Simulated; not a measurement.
# DyPb, PBE: a self-consistent calculation at fixed positions

Program: an electronic-structure code (development build), plane waves with its own PAW datasets. The cell is a known structure type with other elements put in, then strained and with its atoms displaced. It was generated, and needn't be a real material.

## Input

Lengths are in Å, energies in eV and positions fractional. Keys for the starting density, mixing and convergence are left out.

```yaml
crystal:
  lattice:
    - [3.730142, 0.009376, 0.001831]
    - [0.009376, 3.73716, -0.009954]
    - [0.001831, -0.009954, 3.732931]
  atoms:
    - { symbol: Dy, position: [0.970825, 0.946412, 0.147846] }
    - { symbol: Pb, position: [0.546141, 0.500479, 0.508035] }
kpoints:
  mp_grid: { grid: [5, 5, 5], shift: [0.0, 0.5, 0.0] }
magnetization:
  spin_polarized: false
scf:
  occupations: { method: fermi_dirac }
  lower_state_search: "off"
hamiltonian:
  pseudopotentials: { kind: paw }
  xc: pbe
basis:
  ecutwfc: 420
```

## Result

- Free energy: -22508.3503 eV per cell, -11254.1752 eV per atom (its zero depends on the PAW datasets)
- Energy extrapolated to zero smearing: -22507.9809 eV per cell
- Valence electrons: 34
- k-points at the start of the run: 63
- Spin: not polarised

Electrons near each atom are the smooth valence density's integral over a sphere (radii in Å: Dy 1.40, Pb 1.40). The spheres may overlap, only waves up to 11 Å⁻¹ are summed, and the values aren't ionic charges.

| Atom | Electrons |
|---|---|
| Dy 1 | 18.08 |
| Pb 2 | 12.29 |

Long-wave Fourier components of the smooth valence density, as its integral over the cell times exp(-iG·r), in electrons:

| h k l | d, Å | Re | Im |
|---|---|---|---|
| 0 1 0 | 3.737 | 4.52 | 4.85 |
| 0 0 1 | 3.733 | -0.51 | -11.2 |
| 1 0 0 | 3.730 | 5.49 | 5.31 |
| 0 1 -1 | 2.648 | 9.90 | 11.3 |
| 1 1 0 | 2.647 | 16.1 | 3.86 |
| 1 0 1 | 2.640 | 14.5 | -9.97 |
| 1 0 -1 | 2.637 | 11.3 | 8.78 |
| 0 1 1 | 2.634 | 15.9 | -6.76 |
| 1 -1 0 | 2.633 | 17.5 | -3.56 |
| 1 1 -1 | 2.162 | -3.44 | 10.7 |
| 1 -1 1 | 2.156 | 0.00 | -6.86 |
| 1 1 1 | 2.156 | 4.28 | -2.19 |
| 1 -1 -1 | 2.147 | 2.21 | 7.77 |
| 0 2 0 | 1.869 | 9.92 | 4.96 |

This state isn't known to be the ground state.
